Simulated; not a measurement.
# Br2Mg, r2SCAN: a self-consistent calculation at fixed positions

Program: an electronic-structure code (development build), plane waves with its own PAW datasets. The cell is a known structure type with other elements put in, then strained and with its atoms displaced. It was generated, and needn't be a real material.

## Input

Lengths are in Å, energies in eV and positions fractional. Keys for the starting density, mixing and convergence are left out.

```yaml
crystal:
  lattice:
    - [3.770965, -0.00442, -0.019285]
    - [-1.88931, 3.28093, -0.002145]
    - [-0.031394, -0.022157, 6.143639]
  atoms:
    - { symbol: Br, position: [0.403976, 0.721413, 0.222195] }
    - { symbol: Br, position: [0.738398, 0.355006, 0.783851] }
    - { symbol: Mg, position: [0.092768, 0.938439, 0.007289] }
kpoints:
  mp_grid: { grid: [6, 6, 3], shift: [0.0, 0.0, 0.5] }
magnetization:
  spin_polarized: false
scf:
  occupations: { method: fermi_dirac }
  lower_state_search: "off"
hamiltonian:
  pseudopotentials: { kind: paw }
  xc: r2scan
basis:
  ecutwfc: 500
```

## Result

- Free energy: -7516.3135 eV per cell, -2505.4378 eV per atom (its zero depends on the PAW datasets)
- Energy extrapolated to zero smearing: -7516.3135 eV per cell
- Valence electrons: 24
- k-points at the start of the run: 56
- Spin: not polarised

Electrons near each atom are the smooth valence density's integral over a sphere (radii in Å: Br 1.40, Mg 1.40). The spheres may overlap, only waves up to 11 Å⁻¹ are summed, and the values aren't ionic charges.

| Atom | Electrons |
|---|---|
| Br 1 | 6.30 |
| Br 2 | 6.25 |
| Mg 3 | 9.40 |

Long-wave Fourier components of the smooth valence density, as its integral over the cell times exp(-iG·r), in electrons:

| h k l | d, Å | Re | Im |
|---|---|---|---|
| 0 0 1 | 6.143 | 11.0 | -0.44 |
| 0 1 0 | 3.279 | 4.07 | 3.46 |
| 1 -1 0 | 3.272 | 0.17 | -5.24 |
| 1 0 0 | 3.265 | 3.07 | -2.59 |
| 0 0 2 | 3.072 | 1.61 | -0.45 |
| 0 1 -1 | 2.901 | 1.09 | 4.17 |
| 1 0 -1 | 2.898 | 9.69 | -5.27 |
| 1 -1 -1 | 2.894 | -0.74 | -4.71 |
| 0 1 1 | 2.884 | 10.8 | 1.22 |
| 1 -1 1 | 2.882 | 7.11 | -6.69 |
| 1 0 1 | 2.869 | 1.03 | -1.80 |
| 1 0 -2 | 2.251 | 7.48 | -3.79 |
| 0 1 -2 | 2.250 | 5.41 | 2.90 |
| 1 -1 -2 | 2.245 | 4.43 | -4.90 |

This state isn't known to be the ground state.
